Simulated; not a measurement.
# Pb4Te2S3, PBE: a self-consistent calculation at fixed positions

Program: an electronic-structure code (development build), plane waves with its own PAW datasets. The cell is a known structure type with other elements put in, then strained and with its atoms displaced. It was generated, and needn't be a real material.

## Input

Lengths are in Å, energies in eV and positions fractional. Keys for the starting density, mixing and convergence are left out.

```yaml
crystal:
  lattice:
    - [2.107131, 3.515894, -0.01798]
    - [-2.177576, 3.556565, -0.047947]
    - [0.119247, -0.151462, 16.308613]
  atoms:
    - { symbol: Pb, position: [0.089173, 0.957717, 0.206844] }
    - { symbol: Pb, position: [0.028654, 0.029194, 0.797876] }
    - { symbol: Pb, position: [0.306758, 0.328842, 0.600218] }
    - { symbol: Pb, position: [0.730574, 0.633957, 0.395433] }
    - { symbol: Te, position: [0.362488, 0.310595, 0.911902] }
    - { symbol: Te, position: [0.580396, 0.681249, 0.104948] }
    - { symbol: S, position: [0.333353, 0.349881, 0.291846] }
    - { symbol: S, position: [0.636488, 0.705584, 0.708635] }
    - { symbol: S, position: [0.993805, 0.989139, 0.519749] }
kpoints:
  mp_grid: { grid: [5, 5, 2], shift: [0.5, 0.0, 0.5] }
magnetization:
  spin_polarized: false
scf:
  occupations: { method: fermi_dirac }
  lower_state_search: "off"
hamiltonian:
  pseudopotentials: { kind: paw }
  xc: pbe
basis:
  ecutwfc: 420
```

## Result

- Free energy: -64291.9531 eV per cell, -7143.5503 eV per atom (its zero depends on the PAW datasets)
- Energy extrapolated to zero smearing: -64291.8608 eV per cell
- Valence electrons: 106
- k-points at the start of the run: 25
- Spin: not polarised

Electrons near each atom are the smooth valence density's integral over a sphere (radii in Å: Pb 1.40, Te 1.40, S 1.32). The spheres may overlap, only waves up to 11 Å⁻¹ are summed, and the values aren't ionic charges.

| Atom | Electrons |
|---|---|
| Pb 1 | 12.22 |
| Pb 2 | 11.99 |
| Pb 3 | 11.95 |
| Pb 4 | 11.87 |
| Te 5 | 14.04 |
| Te 6 | 14.22 |
| S 7 | 5.33 |
| S 8 | 5.29 |
| S 9 | 5.30 |

Long-wave Fourier components of the smooth valence density, as its integral over the cell times exp(-iG·r), in electrons:

| h k l | d, Å | Re | Im |
|---|---|---|---|
| 0 0 1 | 16.305 | 2.82 | -1.03 |
| 0 0 2 | 8.153 | -7.97 | -1.60 |
| 0 0 3 | 5.435 | -13.3 | 3.83 |
| 0 0 4 | 4.076 | -18.2 | 0.50 |
| 0 1 0 | 3.696 | -0.92 | 0.11 |
| 1 0 0 | 3.633 | -5.11 | -8.96 |
| 0 1 -1 | 3.621 | -14.5 | -3.24 |
| 0 1 1 | 3.587 | 20.8 | 3.34 |
| 1 0 1 | 3.548 | 1.40 | -2.88 |
| 1 0 -1 | 3.544 | -17.1 | -6.66 |
| 1 1 0 | 3.535 | -0.57 | -6.13 |
| 1 1 -1 | 3.468 | 19.3 | -0.16 |
| 1 1 1 | 3.442 | -6.72 | -4.71 |
| 0 1 -2 | 3.394 | -23.2 | -1.79 |

This state isn't known to be the ground state.
